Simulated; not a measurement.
# Sr4Mg8, r2SCAN: a self-consistent calculation at fixed positions

Program: an electronic-structure code (development build), plane waves with its own PAW datasets. The cell is a known structure type with other elements put in, then strained and with its atoms displaced. It was generated, and needn't be a real material.

## Input

Lengths are in Å, energies in eV and positions fractional. Keys for the starting density, mixing and convergence are left out.

```yaml
crystal:
  lattice:
    - [6.657553, 0.00025, -0.09907]
    - [-3.32856, 5.559555, 0.119723]
    - [-0.157438, 0.128795, 10.486005]
  atoms:
    - { symbol: Sr, position: [0.66582, 0.343835, 0.063082] }
    - { symbol: Sr, position: [0.34768, 0.661848, 0.569489] }
    - { symbol: Sr, position: [0.652769, 0.346445, 0.450235] }
    - { symbol: Sr, position: [0.32048, 0.650062, 0.944087] }
    - { symbol: Mg, position: [0.168751, 0.315777, 0.25327] }
    - { symbol: Mg, position: [0.842006, 0.162696, 0.746735] }
    - { symbol: Mg, position: [0.678558, 0.850959, 0.253578] }
    - { symbol: Mg, position: [0.830575, 0.67154, 0.748744] }
    - { symbol: Mg, position: [0.181748, 0.843675, 0.254515] }
    - { symbol: Mg, position: [0.33151, 0.173571, 0.750511] }
    - { symbol: Mg, position: [0.012553, 0.000118, 0.006] }
    - { symbol: Mg, position: [0.023472, 0.011096, 0.511286] }
kpoints:
  mp_grid: { grid: [3, 3, 2], shift: [0.5, 0.5, 0.5] }
magnetization:
  spin_polarized: false
scf:
  occupations: { method: fermi_dirac, width: 0.1034 }
  lower_state_search: "off"
hamiltonian:
  pseudopotentials: { kind: paw }
  xc: r2scan
basis:
  ecutwfc: 500
```

## Result

- Free energy: -29632.9796 eV per cell, -2469.4150 eV per atom (its zero depends on the PAW datasets)
- Energy extrapolated to zero smearing: -29632.8387 eV per cell
- Valence electrons: 120
- k-points at the start of the run: 9
- Spin: not polarised

Electrons near each atom are the smooth valence density's integral over a sphere (radii in Å: Sr 1.40, Mg 1.40). The spheres may overlap, only waves up to 11 Å⁻¹ are summed, and the values aren't ionic charges.

| Atom | Electrons |
|---|---|
| Sr 1 | 7.98 |
| Sr 2 | 7.99 |
| Sr 3 | 7.98 |
| Sr 4 | 7.98 |
| Mg 5 | 8.81 |
| Mg 6 | 8.80 |
| Mg 7 | 8.78 |
| Mg 8 | 8.81 |
| Mg 9 | 8.79 |
| Mg 10 | 8.82 |
| Mg 11 | 8.81 |
| Mg 12 | 8.83 |

Long-wave Fourier components of the smooth valence density, as its integral over the cell times exp(-iG·r), in electrons:

| h k l | d, Å | Re | Im |
|---|---|---|---|
| 0 0 1 | 10.480 | -0.88 | 1.00 |
| 1 0 0 | 5.712 | 10.7 | -2.67 |
| 1 -1 0 | 5.709 | 15.7 | -1.20 |
| 0 1 0 | 5.558 | 11.8 | -1.80 |
| 0 0 2 | 5.240 | -13.4 | -2.91 |
| 1 -1 -1 | 5.096 | -5.52 | -0.71 |
| 1 0 -1 | 5.043 | 7.09 | -0.84 |
| 1 0 1 | 4.988 | -4.57 | 0.65 |
| 0 1 1 | 4.962 | 4.46 | -1.49 |
| 1 -1 1 | 4.934 | 3.19 | 1.00 |
| 0 1 -1 | 4.861 | -5.50 | 2.48 |
| 1 -1 -2 | 3.936 | -1.20 | -1.54 |
| 1 0 -2 | 3.886 | -2.41 | -0.48 |
| 0 1 2 | 3.861 | -4.27 | -0.91 |

This state isn't known to be the ground state.
